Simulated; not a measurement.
# TlHgN4O5, r2SCAN: a self-consistent calculation at fixed positions

Program: an electronic-structure code (development build), plane waves with its own PAW datasets. The cell is a crystal's, with a point defect. It was generated, and needn't be a real material.

## Input

Lengths are in Å, energies in eV and positions fractional. Keys for the starting density, mixing and convergence are left out.

```yaml
crystal:
  lattice:
    - [5.501351, -0.000622, 0.011659]
    - [-0.000622, 5.453184, -0.004056]
    - [0.011659, -0.004056, 5.452653]
  atoms:
    - { symbol: Tl, position: [0.000636, 0.007247, 0.992351] }
    - { symbol: Hg, position: [0.530441, 0.500048, 0.491664] }
    - { symbol: "N", position: [0.986987, 0.486548, 0.508087] }
    - { symbol: "N", position: [0.495397, 0.994207, 0.479651] }
    - { symbol: "N", position: [0.521305, 0.508955, 0.001006] }
    - { symbol: O, position: [0.011599, 0.231692, 0.530936] }
    - { symbol: O, position: [0.006774, 0.771833, 0.489278] }
    - { symbol: O, position: [0.503288, 0.011139, 0.236886] }
    - { symbol: O, position: [0.501731, 0.999652, 0.757387] }
    - { symbol: O, position: [0.238958, 0.483583, 0.008807] }
    - { symbol: "N", position: [0.771214, 0.516131, 0.018388] }
kpoints:
  mp_grid: { grid: [3, 4, 4], shift: [0.0, 0.0, 0.5] }
magnetization:
  spin_polarized: false
scf:
  occupations: { method: cold, width: 0.0464 }
  lower_state_search: "off"
hamiltonian:
  pseudopotentials: { kind: paw }
  xc: r2scan
basis:
  ecutwfc: 500
```

## Result

- Free energy: -29642.1228 eV per cell, -2694.7384 eV per atom (its zero depends on the PAW datasets)
- Energy extrapolated to zero smearing: -29642.1227 eV per cell
- Valence electrons: 83
- k-points at the start of the run: 24
- Spin: not polarised

Electrons near each atom are the smooth valence density's integral over a sphere (radii in Å: Tl 1.40, Hg 1.40, N 1.02, O 0.95). The spheres may overlap, only waves up to 11 Å⁻¹ are summed, and the values aren't ionic charges.

| Atom | Electrons |
|---|---|
| Tl 1 | 11.08 |
| Hg 2 | 18.47 |
| N 3 | 4.82 |
| N 4 | 5.03 |
| N 5 | 4.86 |
| O 6 | 5.57 |
| O 7 | 5.39 |
| O 8 | 5.67 |
| O 9 | 5.42 |
| O 10 | 5.39 |
| N 11 | 4.71 |

Long-wave Fourier components of the smooth valence density, as its integral over the cell times exp(-iG·r), in electrons:

| h k l | d, Å | Re | Im |
|---|---|---|---|
| 1 0 0 | 5.501 | -9.62 | 2.38 |
| 0 1 0 | 5.453 | -8.50 | -0.84 |
| 0 0 1 | 5.453 | -11.3 | -0.78 |
| 1 0 1 | 3.881 | 10.4 | -0.89 |
| 1 -1 0 | 3.873 | 11.1 | -1.92 |
| 1 1 0 | 3.873 | 9.07 | -3.28 |
| 1 0 -1 | 3.865 | 9.53 | -5.43 |
| 0 1 -1 | 3.859 | 9.50 | -1.74 |
| 0 1 1 | 3.853 | 11.5 | 1.07 |
| 1 -1 1 | 3.164 | 0.60 | 3.88 |
| 1 1 1 | 3.160 | 2.12 | 3.56 |
| 1 1 -1 | 3.154 | -0.43 | 3.61 |
| 1 -1 -1 | 3.152 | 4.00 | 3.81 |
| 2 0 0 | 2.751 | 34.5 | -5.42 |

This state isn't known to be the ground state.
